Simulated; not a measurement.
# Ni2, a composed functional: a self-consistent calculation at fixed positions

Program: an electronic-structure code (development build), plane waves with its own PAW datasets. The cell is strained, with displaced atoms. It was generated, and needn't be a real material.

## Input

Lengths are in Å, energies in eV and positions fractional. Keys for the starting density, mixing and convergence are left out.

```yaml
crystal:
  lattice:
    - [-1.784808, 0.012658, 1.830045]
    - [1.800116, -0.0078, 1.845352]
    - [-0.020458, 3.50495, 0.004858]
  atoms:
    - { symbol: Ni, position: [0.009939, 0.054634, 0.121786] }
    - { symbol: Ni, position: [0.45712, 0.47214, 0.546277] }
kpoints:
  mp_grid: { grid: [7, 7, 5], shift: [0.0, 0.5, 0.5] }
magnetization:
  spin_polarized: false
scf:
  occupations: { method: fermi_dirac }
  lower_state_search: "off"
hamiltonian:
  pseudopotentials: { kind: paw }
  xc: { exchange: { slater: 0.51, b88: 0.49 }, correlation: pbesol }
basis:
  ecutwfc: 420
```

## Result

- Free energy: -11598.3981 eV per cell, -5799.1990 eV per atom (its zero depends on the PAW datasets)
- Energy extrapolated to zero smearing: -11598.3083 eV per cell
- Valence electrons: 36
- k-points at the start of the run: 123
- Spin: not polarised

Electrons near each atom are the smooth valence density's integral over a sphere (radii in Å: Ni 1.38). The spheres may overlap, only waves up to 11 Å⁻¹ are summed, and the values aren't ionic charges.

| Atom | Electrons |
|---|---|
| Ni 1 | 17.88 |
| Ni 2 | 17.89 |

Long-wave Fourier components of the smooth valence density, as its integral over the cell times exp(-iG·r), in electrons:

| h k l | d, Å | Re | Im |
|---|---|---|---|
| 0 0 1 | 3.505 | -3.46 | -5.92 |
| 0 1 0 | 2.577 | -0.54 | -6.41 |
| 1 0 0 | 2.555 | 0.43 | -4.10 |
| 0 1 -1 | 2.083 | 19.4 | 9.24 |
| 1 0 1 | 2.075 | 18.0 | -8.14 |
| 0 1 1 | 2.070 | 15.4 | -10.8 |
| 1 0 -1 | 2.055 | 17.2 | 12.5 |
| 1 1 0 | 1.838 | 17.6 | 0.34 |
| 1 -1 0 | 1.792 | 18.5 | 3.51 |
| 0 0 2 | 1.752 | 8.10 | -14.3 |
| 1 1 1 | 1.629 | -5.14 | -9.23 |
| 1 1 -1 | 1.626 | 1.67 | -2.73 |
| 1 -1 1 | 1.603 | -0.81 | -2.27 |
| 1 -1 -1 | 1.588 | -3.55 | 4.08 |

This state isn't known to be the ground state.
